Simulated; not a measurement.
# As2EuMn2, PBE: a self-consistent calculation at fixed positions

Program: an electronic-structure code (development build), plane waves with its own PAW datasets. The cell is strained, with displaced atoms. It was generated, and needn't be a real material.

## Input

Lengths are in Å, energies in eV and positions fractional. Keys for the starting density, mixing and convergence are left out.

```yaml
crystal:
  lattice:
    - [2.139569, 3.681936, 0.015085]
    - [-2.131046, 3.677016, 0.020517]
    - [-0.009154, 0.034642, 7.123629]
  atoms:
    - { symbol: As, position: [0.314883, 0.352892, 0.252577] }
    - { symbol: As, position: [0.685179, 0.655151, 0.743952] }
    - { symbol: Eu, position: [0.003911, 0.013511, 0.979581] }
    - { symbol: Mn, position: [0.323506, 0.355866, 0.613275] }
    - { symbol: Mn, position: [0.646324, 0.6653, 0.380481] }
kpoints:
  mp_grid: { grid: [5, 5, 3], shift: [0.5, 0.0, 0.0] }
magnetization:
  spin_polarized: true
scf:
  occupations: { method: cold, width: 0.0274 }
hamiltonian:
  pseudopotentials: { kind: paw }
  xc: pbe
basis:
  ecutwfc: 420
```

## Result

- Free energy: -26279.2733 eV per cell, -5255.8547 eV per atom (its zero depends on the PAW datasets)
- Energy extrapolated to zero smearing: -26279.2734 eV per cell
- Valence electrons: 77
- k-points at the start of the run: 38
- Spin: collinear
- Total spin moment of the cell: about 7.0 μB

Electrons near each atom are the smooth valence density's integral over a sphere (radii in Å: As 1.40, Eu 1.40, Mn 1.40). The spheres may overlap, only waves up to 11 Å⁻¹ are summed, and the values aren't ionic charges. The spin moments are the program's own, from other spheres that don't overlap.

| Atom | Electrons | Spin moment, μB |
|---|---|---|
| As 1 | 14.22 | -0.02 |
| As 2 | 14.28 | -0.02 |
| Eu 3 | 14.81 | 6.66 |
| Mn 4 | 14.14 | -3.69 |
| Mn 5 | 14.10 | 3.80 |

Long-wave Fourier components of the smooth valence density, as its integral over the cell times exp(-iG·r), in electrons:

| h k l | d, Å | Re | Im |
|---|---|---|---|
| 0 0 1 | 7.123 | -6.52 | 1.53 |
| 1 0 0 | 3.697 | -9.79 | -1.45 |
| 0 1 0 | 3.690 | -14.9 | 0.22 |
| 1 1 0 | 3.679 | -9.73 | -1.19 |
| 0 0 2 | 3.562 | -9.13 | 2.46 |
| 0 1 1 | 3.286 | 14.5 | -0.29 |
| 1 0 1 | 3.285 | 11.7 | 3.27 |
| 1 1 1 | 3.282 | 22.3 | -0.41 |
| 1 0 -1 | 3.278 | 26.4 | -2.09 |
| 0 1 -1 | 3.267 | 24.9 | -2.59 |
| 1 1 -1 | 3.256 | 11.9 | -1.63 |
| 0 1 2 | 2.572 | 3.07 | 1.85 |
| 1 1 2 | 2.572 | 32.8 | 2.30 |
| 1 0 2 | 2.568 | -0.51 | -0.16 |

This state isn't known to be the ground state.
